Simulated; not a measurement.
# RhTi, a composed functional +U: a self-consistent calculation at fixed positions

Program: an electronic-structure code (development build), plane waves with its own PAW datasets. The cell is a known structure type with other elements put in, at an estimated volume. It was generated, and needn't be a real material.

## Input

Lengths are in Å, energies in eV and positions fractional. Keys for the starting density, mixing and convergence are left out.

```yaml
crystal:
  lattice:
    - [3.084844, 0.0, 0.0]
    - [0.0, 3.084844, 0.0]
    - [0.0, 0.0, 3.084844]
  atoms:
    - { symbol: Rh, position: [0.0, 0.0, 0.0] }
    - { symbol: Ti, position: [0.5, 0.5, 0.5] }
kpoints:
  mp_grid: { grid: [6, 6, 6], shift: [0.0, 0.0, 0.0] }
magnetization:
  spin_polarized: false
scf:
  occupations: { method: gaussian, width: 0.1982 }
  lower_state_search: "off"
hamiltonian:
  pseudopotentials: { kind: paw }
  xc: { exchange: r2scan, correlation: pbesol }
  hubbard:
    projectors: atomic
    sites: [{ species: Ti, l: d, u: 6.1, j: 0.44 }]
basis:
  ecutwfc: 500
```

## Result

- Free energy: -8926.0968 eV per cell, -4463.0484 eV per atom (its zero depends on the PAW datasets)
- Energy extrapolated to zero smearing: -8926.0686 eV per cell
- Valence electrons: 29
- k-points at the start of the run: 20
- Spin: not polarised

Electrons near each atom are the smooth valence density's integral over a sphere (radii in Å: Rh 1.40, Ti 1.40). The spheres may overlap, only waves up to 11 Å⁻¹ are summed, and the values aren't ionic charges.

| Atom | Electrons |
|---|---|
| Rh 1 | 16.58 |
| Ti 2 | 11.01 |

Eigenvalues of the Hubbard occupation matrices (for one spin):

- Ti 2 3d: 0.19 0.19 0.48 0.48 0.48

Long-wave Fourier components of the smooth valence density, as its integral over the cell times exp(-iG·r), in electrons:

| h k l | d, Å | Re | Im |
|---|---|---|---|
| 0 0 1 | 3.085 | 3.65 | 0.00 |
| 0 1 0 | 3.085 | 3.65 | 0.00 |
| 1 0 0 | 3.085 | 3.65 | 0.00 |
| 0 1 1 | 2.181 | 12.9 | 0.00 |
| 0 1 -1 | 2.181 | 12.9 | 0.00 |
| 1 0 1 | 2.181 | 12.9 | 0.00 |
| 1 0 -1 | 2.181 | 12.9 | 0.00 |
| 1 1 0 | 2.181 | 12.9 | 0.00 |
| 1 -1 0 | 2.181 | 12.9 | 0.00 |
| 1 1 1 | 1.781 | 1.27 | 0.00 |
| 1 1 -1 | 1.781 | 1.27 | 0.00 |
| 1 -1 1 | 1.781 | 1.27 | 0.00 |
| 1 -1 -1 | 1.781 | 1.27 | 0.00 |
| 0 0 2 | 1.542 | 7.09 | 0.00 |

A later search on this cell and these settings reached a state 8.2 meV per atom lower, so the state above isn't the ground state.
